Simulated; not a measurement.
# Fe2Hf4, revPBE: a self-consistent calculation at fixed positions

Program: an electronic-structure code (development build), plane waves with its own PAW datasets. The cell is a known structure type with other elements put in, then strained and with its atoms displaced. It was generated, and needn't be a real material.

## Input

Lengths are in Å, energies in eV and positions fractional. Keys for the starting density, mixing and convergence are left out.

```yaml
crystal:
  lattice:
    - [-3.208921, 3.188067, 2.697155]
    - [3.153219, -3.16902, 2.605997]
    - [3.232746, 3.192845, -2.673928]
  atoms:
    - { symbol: Fe, position: [0.237027, 0.24973, 0.000221] }
    - { symbol: Fe, position: [0.74968, 0.747626, 0.9923] }
    - { symbol: Hf, position: [0.658065, 0.157706, 0.826085] }
    - { symbol: Hf, position: [0.173718, 0.343108, 0.507718] }
    - { symbol: Hf, position: [0.329144, 0.823519, 0.174624] }
    - { symbol: Hf, position: [0.825971, 0.660804, 0.492318] }
kpoints:
  mp_grid: { grid: [5, 5, 4], shift: [0.0, 0.0, 0.5] }
magnetization:
  spin_polarized: false
scf:
  occupations: { method: gaussian, width: 0.0164 }
  lower_state_search: "off"
hamiltonian:
  pseudopotentials: { kind: paw }
  xc: revpbe
basis:
  ecutwfc: 420
```

## Result

- Free energy: -71889.1754 eV per cell, -11981.5292 eV per atom (its zero depends on the PAW datasets)
- Energy extrapolated to zero smearing: -71889.1747 eV per cell
- Valence electrons: 136
- k-points at the start of the run: 50
- Spin: not polarised

Electrons near each atom are the smooth valence density's integral over a sphere (radii in Å: Fe 1.40, Hf 1.40). The spheres may overlap, only waves up to 11 Å⁻¹ are summed, and the values aren't ionic charges.

| Atom | Electrons |
|---|---|
| Fe 1 | 16.03 |
| Fe 2 | 16.02 |
| Hf 3 | 24.06 |
| Hf 4 | 24.06 |
| Hf 5 | 24.06 |
| Hf 6 | 24.05 |

Long-wave Fourier components of the smooth valence density, as its integral over the cell times exp(-iG·r), in electrons:

| h k l | d, Å | Re | Im |
|---|---|---|---|
| 0 0 1 | 4.530 | 4.29 | 0.61 |
| 1 -1 0 | 4.496 | 5.89 | 2.02 |
| 1 0 -1 | 4.122 | 2.81 | 0.94 |
| 1 0 0 | 4.093 | -1.07 | -0.79 |
| 0 1 -1 | 4.063 | -1.23 | -1.63 |
| 0 1 0 | 4.037 | -2.03 | 1.48 |
| 1 -1 -1 | 3.192 | -9.78 | 0.30 |
| 1 -1 1 | 3.190 | -11.7 | 1.44 |
| 1 1 -1 | 2.651 | 42.1 | 2.30 |
| 1 0 -2 | 2.536 | 49.1 | 1.37 |
| 2 -1 -1 | 2.531 | -44.1 | -0.69 |
| 2 -1 0 | 2.524 | 48.3 | 0.91 |
| 0 1 -2 | 2.522 | -43.4 | -1.79 |
| 1 0 1 | 2.516 | -42.8 | -1.14 |

This state isn't known to be the ground state.
